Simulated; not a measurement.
# Sb2Au2Na4, PBE: a self-consistent calculation at fixed positions

Program: an electronic-structure code (development build), plane waves with its own PAW datasets. The cell is a crystal's, with a point defect. It was generated, and needn't be a real material.

## Input

Lengths are in Å, energies in eV and positions fractional. Keys for the starting density, mixing and convergence are left out.

```yaml
crystal:
  lattice:
    - [4.569686, 3.66874, 0.009251]
    - [4.660678, -3.780392, 0.056121]
    - [-0.041151, 0.036203, -5.818026]
  atoms:
    - { symbol: Sb, position: [0.20513, 0.77377, 0.731481] }
    - { symbol: Sb, position: [0.773756, 0.238434, 0.26615] }
    - { symbol: Au, position: [0.520912, 0.498184, 0.994108] }
    - { symbol: Na, position: [0.496827, 0.513305, 0.51631] }
    - { symbol: Na, position: [0.677537, 0.991328, 0.729212] }
    - { symbol: Na, position: [0.318647, 0.05356, 0.265783] }
    - { symbol: Na, position: [0.00389, 0.677179, 0.249947] }
    - { symbol: Au, position: [0.991254, 0.320643, 0.739693] }
kpoints:
  mp_grid: { grid: [3, 3, 3], shift: [0.0, 0.0, 0.5] }
magnetization:
  spin_polarized: false
scf:
  occupations: { method: fermi_dirac }
  lower_state_search: "off"
hamiltonian:
  pseudopotentials: { kind: paw }
  xc: pbe
basis:
  ecutwfc: 420
```

## Result

- Free energy: -45214.0564 eV per cell, -5651.7570 eV per atom (its zero depends on the PAW datasets)
- Energy extrapolated to zero smearing: -45214.0323 eV per cell
- Valence electrons: 104
- k-points at the start of the run: 14
- Spin: not polarised

Electrons near each atom are the smooth valence density's integral over a sphere (radii in Å: Sb 1.40, Au 1.40, Na 1.40). The spheres may overlap, only waves up to 11 Å⁻¹ are summed, and the values aren't ionic charges.

| Atom | Electrons |
|---|---|
| Sb 1 | 13.19 |
| Sb 2 | 13.26 |
| Au 3 | 17.92 |
| Na 4 | 8.76 |
| Na 5 | 8.27 |
| Na 6 | 8.25 |
| Na 7 | 8.25 |
| Au 8 | 17.65 |

Long-wave Fourier components of the smooth valence density, as the integral over the cell of the density times exp(-iG·r), in electrons:

| h k l | d, Å | Re | Im |
|---|---|---|---|
| 0 1 0 | 5.865 | -16.9 | -9.66 |
| 0 0 1 | 5.817 | 2.86 | 9.95 |
| 1 0 0 | 5.728 | -1.24 | 2.96 |
| 1 1 0 | 4.614 | 28.2 | -7.78 |
| 0 1 -1 | 4.169 | -3.68 | 3.23 |
| 0 1 1 | 4.093 | -13.7 | -2.94 |
| 1 0 1 | 4.083 | -0.60 | 9.01 |
| 1 0 -1 | 4.080 | -14.8 | -5.14 |
| 1 -1 0 | 3.724 | -12.3 | 1.91 |
| 1 1 -1 | 3.640 | -0.37 | -1.19 |
| 1 1 1 | 3.591 | 11.0 | -0.23 |
| 1 -1 1 | 3.154 | -15.5 | -5.94 |
| 1 -1 -1 | 3.119 | 31.8 | -0.13 |
| 0 2 0 | 2.933 | 1.47 | 0.72 |

This state isn't known to be the ground state.
